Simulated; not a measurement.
# K3GaF6, a composed functional: a self-consistent calculation at fixed positions

Program: an electronic-structure code (development build), plane waves with its own PAW datasets. The cell is strained, with displaced atoms. It was generated, and needn't be a real material.

## Input

Lengths are in Å, energies in eV and positions fractional. Keys for the starting density, mixing and convergence are left out.

```yaml
crystal:
  lattice:
    - [-0.01617, 4.350486, 4.284366]
    - [4.342274, -0.055048, 4.323244]
    - [4.311883, 4.358973, -0.024657]
  atoms:
    - { symbol: K, position: [0.208051, 0.24753, 0.310821] }
    - { symbol: K, position: [0.790707, 0.745394, 0.74723] }
    - { symbol: K, position: [0.95065, 0.01569, 0.030134] }
    - { symbol: Ga, position: [0.501322, 0.469302, 0.509248] }
    - { symbol: F, position: [0.674782, 0.297066, 0.310832] }
    - { symbol: F, position: [0.267848, 0.68178, 0.290513] }
    - { symbol: F, position: [0.339801, 0.704432, 0.695289] }
    - { symbol: F, position: [0.723204, 0.308217, 0.672247] }
    - { symbol: F, position: [0.251556, 0.256953, 0.783944] }
    - { symbol: F, position: [0.633087, 0.760188, 0.299888] }
kpoints:
  mp_grid: { grid: [4, 4, 4], shift: [0.0, 0.0, 0.0] }
magnetization:
  spin_polarized: false
scf:
  occupations: { method: fermi_dirac }
  lower_state_search: "off"
hamiltonian:
  pseudopotentials: { kind: paw }
  xc: { exchange: pbe, correlation: none }
basis:
  ecutwfc: 420
```

## Result

- Free energy: -13101.2390 eV per cell, -1310.1239 eV per atom (its zero depends on the PAW datasets)
- Energy extrapolated to zero smearing: -13101.2390 eV per cell
- Valence electrons: 82
- k-points at the start of the run: 36
- Spin: not polarised

Electrons near each atom are the smooth valence density's integral over a sphere (radii in Å: K 1.40, Ga 1.40, F 0.96). The spheres may overlap, only waves up to 11 Å⁻¹ are summed, and the values aren't ionic charges.

| Atom | Electrons |
|---|---|
| K 1 | 7.80 |
| K 2 | 7.78 |
| K 3 | 7.93 |
| Ga 4 | 14.68 |
| F 5 | 6.88 |
| F 6 | 6.71 |
| F 7 | 6.73 |
| F 8 | 6.82 |
| F 9 | 6.70 |
| F 10 | 6.74 |

Long-wave Fourier components of the smooth valence density, as its integral over the cell times exp(-iG·r), in electrons:

| h k l | d, Å | Re | Im |
|---|---|---|---|
| 0 1 0 | 5.064 | -12.5 | -2.79 |
| 0 0 1 | 5.017 | -16.6 | -0.49 |
| 1 0 0 | 5.004 | -13.4 | 0.66 |
| 1 1 1 | 4.980 | -11.7 | -1.35 |
| 1 0 1 | 4.382 | 17.7 | 1.19 |
| 0 1 1 | 4.335 | 18.6 | -0.30 |
| 1 1 0 | 4.316 | 17.3 | -0.57 |
| 1 -1 0 | 3.098 | 15.7 | 4.70 |
| 0 1 -1 | 3.097 | 16.1 | 3.34 |
| 1 1 2 | 3.065 | 15.0 | -7.95 |
| 1 2 1 | 3.063 | 13.5 | 4.16 |
| 1 0 -1 | 3.054 | 17.9 | -2.15 |
| 2 1 1 | 3.053 | 15.1 | -5.58 |
| 1 -1 1 | 2.655 | 3.83 | 4.72 |

This state isn't known to be the ground state.
